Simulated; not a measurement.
# CoMg15S16, PBE +U: a self-consistent calculation at fixed positions

Program: an electronic-structure code (development build), plane waves with its own PAW datasets. The cell is a crystal's, with a point defect. It was generated, and needn't be a real material.

## Input

Lengths are in Å, energies in eV and positions fractional. Keys for the starting density, mixing and convergence are left out.

```yaml
crystal:
  lattice:
    - [-5.16427305, 5.16427305, 5.16427305]
    - [5.16427305, -5.16427305, 5.16427305]
    - [5.16427305, 5.16427305, -5.16427305]
  atoms:
    - { symbol: Co, position: [0.0, 0.0, 0.0], spin: 3.0 }
    - { symbol: Mg, position: [0.0, 0.25, 0.75] }
    - { symbol: Mg, position: [0.0, 0.5, 0.5] }
    - { symbol: Mg, position: [0.0, 0.75, 0.25] }
    - { symbol: Mg, position: [0.25, 0.0, 0.75] }
    - { symbol: Mg, position: [0.25, 0.25, 0.5] }
    - { symbol: Mg, position: [0.25, 0.5, 0.25] }
    - { symbol: Mg, position: [0.25, 0.75, 0.0] }
    - { symbol: Mg, position: [0.5, 0.0, 0.5] }
    - { symbol: Mg, position: [0.5, 0.25, 0.25] }
    - { symbol: Mg, position: [0.5, 0.5, 0.0] }
    - { symbol: Mg, position: [0.5, 0.75, 0.75] }
    - { symbol: Mg, position: [0.75, 0.0, 0.25] }
    - { symbol: Mg, position: [0.75, 0.25, 0.0] }
    - { symbol: Mg, position: [0.75, 0.5, 0.75] }
    - { symbol: Mg, position: [0.75, 0.75, 0.5] }
    - { symbol: S, position: [0.5, 0.5, 0.5] }
    - { symbol: S, position: [0.5, 0.75, 0.25] }
    - { symbol: S, position: [0.5, 0.0, 0.0] }
    - { symbol: S, position: [0.5, 0.25, 0.75] }
    - { symbol: S, position: [0.75, 0.5, 0.25] }
    - { symbol: S, position: [0.7442905, 0.7442905, 0.0] }
    - { symbol: S, position: [0.7442905, 0.0, 0.7442905] }
    - { symbol: S, position: [0.75, 0.25, 0.5] }
    - { symbol: S, position: [0.0, 0.5, 0.0] }
    - { symbol: S, position: [0.0, 0.7442905, 0.7442905] }
    - { symbol: S, position: [0.0, 0.0, 0.5] }
    - { symbol: S, position: [0.0, 0.2557095, 0.2557095] }
    - { symbol: S, position: [0.25, 0.5, 0.75] }
    - { symbol: S, position: [0.25, 0.75, 0.5] }
    - { symbol: S, position: [0.2557095, 0.0, 0.2557095] }
    - { symbol: S, position: [0.2557095, 0.2557095, 0.0] }
kpoints:
  mp_grid: { grid: [3, 3, 3], shift: [0.0, 0.0, 0.0] }
magnetization:
  spin_polarized: true
scf:
  occupations: { method: fermi_dirac, width: 0.0171 }
hamiltonian:
  pseudopotentials: { kind: paw }
  xc: pbe
  hubbard:
    projectors: all-electron-ortho-atomic
    sites: [{ species: Co, l: d, u_eff: 5.46 }]
basis:
  ecutwfc: 420
```

## Result

- Free energy: -48457.4837 eV per cell, -1514.2964 eV per atom (its zero depends on the PAW datasets)
- Energy extrapolated to zero smearing: -48457.4837 eV per cell
- Valence electrons: 263
- k-points at the start of the run: 14 (the crystal's symmetry wasn't imposed)
- Spin: collinear

Electrons near each atom are the smooth valence density's integral over a sphere (radii in Å: Co 1.39, Mg 1.40, S 1.32). The spheres may overlap, only waves up to 11 Å⁻¹ are summed, and the values aren't ionic charges. The spin moments are the program's own, from other spheres that don't overlap.

| Atom | Electrons | Spin moment, μB |
|---|---|---|
| Co 1 | 15.81 | 2.69 |
| Mg 2 | 9.00 | 0.00 |
| Mg 3 | 9.04 | 0.01 |
| Mg 4 | 9.00 | 0.00 |
| Mg 5 | 9.00 | 0.00 |
| Mg 6 | 9.00 | 0.00 |
| Mg 7 | 9.00 | 0.00 |
| Mg 8 | 9.00 | 0.00 |
| Mg 9 | 9.04 | 0.01 |
| Mg 10 | 9.00 | 0.00 |
| Mg 11 | 9.04 | 0.01 |
| Mg 12 | 9.00 | 0.00 |
| Mg 13 | 9.00 | 0.00 |
| Mg 14 | 9.00 | 0.00 |
| Mg 15 | 9.00 | 0.00 |
| Mg 16 | 9.00 | 0.00 |
| S 17 | 5.50 | 0.00 |
| S 18 | 5.51 | 0.00 |
| S 19 | 5.50 | 0.00 |
| S 20 | 5.51 | 0.00 |
| S 21 | 5.51 | 0.00 |
| S 22 | 5.49 | 0.02 |
| S 23 | 5.49 | 0.02 |
| S 24 | 5.51 | 0.00 |
| S 25 | 5.50 | 0.00 |
| S 26 | 5.49 | 0.02 |
| S 27 | 5.50 | 0.00 |
| S 28 | 5.49 | 0.02 |
| S 29 | 5.51 | 0.00 |
| S 30 | 5.51 | 0.00 |
| S 31 | 5.49 | 0.02 |
| S 32 | 5.49 | 0.02 |

Eigenvalues of the Hubbard occupation matrices (spin up; spin down):

- Co 1 3d: 1.00 1.00 1.00 1.00 1.00; 0.03 0.14 0.14 0.99 0.99

Long-wave Fourier components of the smooth valence density, as its integral over the cell times exp(-iG·r), in electrons:

| h k l | d, Å | Re | Im |
|---|---|---|---|
| 1 0 -1 | 7.303 | 5.93 | 0.00 |
| 1 -1 0 | 7.303 | 5.93 | 0.00 |
| 0 0 1 | 7.303 | 5.93 | 0.00 |
| 0 1 0 | 7.303 | 5.93 | 0.00 |
| 0 1 -1 | 7.303 | 5.93 | 0.00 |
| 1 0 0 | 7.303 | 5.93 | 0.00 |
| 1 -1 -1 | 5.164 | 6.44 | 0.00 |
| 1 1 -1 | 5.164 | 6.44 | 0.00 |
| 1 -1 1 | 5.164 | 6.44 | 0.00 |
| 2 -1 -1 | 4.217 | 5.58 | 0.00 |
| 0 1 1 | 4.217 | 5.58 | 0.00 |
| 0 1 -2 | 4.217 | 5.58 | 0.00 |
| 0 2 -1 | 4.217 | 5.59 | 0.00 |
| 1 0 1 | 4.217 | 5.57 | 0.00 |

This state isn't known to be the ground state.
